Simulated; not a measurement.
# NpPd3, PBE: a self-consistent calculation at fixed positions

Program: an electronic-structure code (development build), plane waves with its own PAW datasets. The cell matches entry 1522579 of the Crystallography Open Database, at 1.022 times its volume per atom.

## Input

Lengths are in Å, energies in eV and positions fractional. Keys for the starting density, mixing and convergence are left out.

```yaml
crystal:
  lattice:
    - [4.1252, 0.0, 0.0]
    - [0.0, 4.1252, 0.0]
    - [0.0, 0.0, 4.1252]
  atoms:
    - { symbol: Np, position: [0.0, 0.0, 0.0] }
    - { symbol: Pd, position: [0.0, 0.5, 0.5] }
    - { symbol: Pd, position: [0.5, 0.0, 0.5] }
    - { symbol: Pd, position: [0.5, 0.5, 0.0] }
kpoints:
  mp_grid: { grid: [4, 4, 4], shift: [0.0, 0.0, 0.0] }
magnetization:
  spin_polarized: false
scf:
  occupations: { method: fermi_dirac }
  lower_state_search: "off"
hamiltonian:
  pseudopotentials: { kind: paw }
  xc: pbe
basis:
  ecutwfc: 420
```

## Result

- Free energy: -35484.2194 eV per cell, -8871.0549 eV per atom (its zero depends on the PAW datasets)
- Energy extrapolated to zero smearing: -35483.9529 eV per cell
- Valence electrons: 69
- k-points at the start of the run: 10
- Spin: not polarised

Electrons near each atom are the smooth valence density's integral over a sphere (radii in Å: Np 1.40, Pd 1.40). The spheres may overlap, only waves up to 11 Å⁻¹ are summed, and the values aren't ionic charges.

| Atom | Electrons |
|---|---|
| Np 1 | 12.17 |
| Pd 2 | 17.36 |
| Pd 3 | 17.36 |
| Pd 4 | 17.36 |

Long-wave Fourier components of the smooth valence density, as the integral over the cell of the density times exp(-iG·r), in electrons:

| h k l | d, Å | Re | Im |
|---|---|---|---|
| 0 0 1 | 4.125 | -4.85 | 0.00 |
| 0 1 0 | 4.125 | -4.85 | 0.00 |
| 1 0 0 | 4.125 | -4.85 | 0.00 |
| 0 1 1 | 2.917 | -5.14 | 0.00 |
| 0 1 -1 | 2.917 | -5.14 | 0.00 |
| 1 0 1 | 2.917 | -5.14 | 0.00 |
| 1 0 -1 | 2.917 | -5.14 | 0.00 |
| 1 1 0 | 2.917 | -5.14 | 0.00 |
| 1 -1 0 | 2.917 | -5.14 | 0.00 |
| 1 1 1 | 2.382 | 32.2 | 0.00 |
| 1 1 -1 | 2.382 | 32.2 | 0.00 |
| 1 -1 1 | 2.382 | 32.2 | 0.00 |
| 1 -1 -1 | 2.382 | 32.2 | 0.00 |
| 0 0 2 | 2.063 | 26.3 | 0.00 |

This state isn't known to be the ground state.
